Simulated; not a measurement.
# Sr2O2FCo, PBEsol: a self-consistent calculation at fixed positions

Program: an electronic-structure code (development build), plane waves with its own PAW datasets. The cell is a crystal's, with a point defect. It was generated, and needn't be a real material.

## Input

Lengths are in Å, energies in eV and positions fractional. Keys for the starting density, mixing and convergence are left out.

```yaml
crystal:
  lattice:
    - [2.39923, 2.289064, 0.00572]
    - [2.626879, -2.51126, 0.022865]
    - [1.526466, -0.03287, -10.884322]
  atoms:
    - { symbol: Sr, position: [0.354332, 0.383594, 0.727322] }
    - { symbol: Sr, position: [0.649172, 0.590397, 0.2612] }
    - { symbol: O, position: [0.013888, 0.014425, 0.653375] }
    - { symbol: F, position: [0.003508, 0.021152, 0.355017] }
    - { symbol: Co, position: [0.959013, 0.936063, 0.502008] }
    - { symbol: O, position: [0.498985, 0.580151, 0.488011] }
kpoints:
  mp_grid: { grid: [6, 5, 2], shift: [0.5, 0.0, 0.0] }
magnetization:
  spin_polarized: false
scf:
  occupations: { method: fermi_dirac, width: 0.0154 }
  lower_state_search: "off"
hamiltonian:
  pseudopotentials: { kind: paw }
  xc: pbesol
basis:
  ecutwfc: 420
```

## Result

- Free energy: -13999.2492 eV per cell, -2333.2082 eV per atom (its zero depends on the PAW datasets)
- Energy extrapolated to zero smearing: -13999.2475 eV per cell
- Valence electrons: 56
- k-points at the start of the run: 30
- Spin: not polarised

Electrons near each atom are the smooth valence density's integral over a sphere (radii in Å: Sr 1.40, O 0.95, F 0.96, Co 1.39). The spheres may overlap, only waves up to 11 Å⁻¹ are summed, and the values aren't ionic charges.

| Atom | Electrons |
|---|---|
| Sr 1 | 8.27 |
| Sr 2 | 8.10 |
| O 3 | 5.75 |
| F 4 | 6.90 |
| Co 5 | 18.14 |
| O 6 | 5.50 |

Long-wave Fourier components of the smooth valence density, as its integral over the cell times exp(-iG·r), in electrons:

| h k l | d, Å | Re | Im |
|---|---|---|---|
| 0 0 1 | 10.893 | -32.0 | -0.83 |
| 0 0 2 | 5.446 | 2.79 | 0.27 |
| 0 0 3 | 3.631 | -4.43 | -1.50 |
| 0 1 0 | 3.615 | 10.0 | 5.73 |
| 0 1 1 | 3.530 | -6.99 | -6.06 |
| 0 1 -1 | 3.340 | -19.3 | -6.92 |
| 1 0 0 | 3.298 | 12.2 | 2.77 |
| 1 0 1 | 3.241 | -5.09 | -2.89 |
| 0 1 2 | 3.149 | 11.1 | 8.60 |
| 1 0 -1 | 3.078 | -20.8 | -2.47 |
| 1 0 2 | 2.945 | 8.24 | 3.63 |
| 0 1 -2 | 2.891 | 12.6 | 7.16 |
| 0 0 4 | 2.723 | 15.7 | 2.03 |
| 1 0 -2 | 2.712 | 10.9 | 2.57 |

This state isn't known to be the ground state.
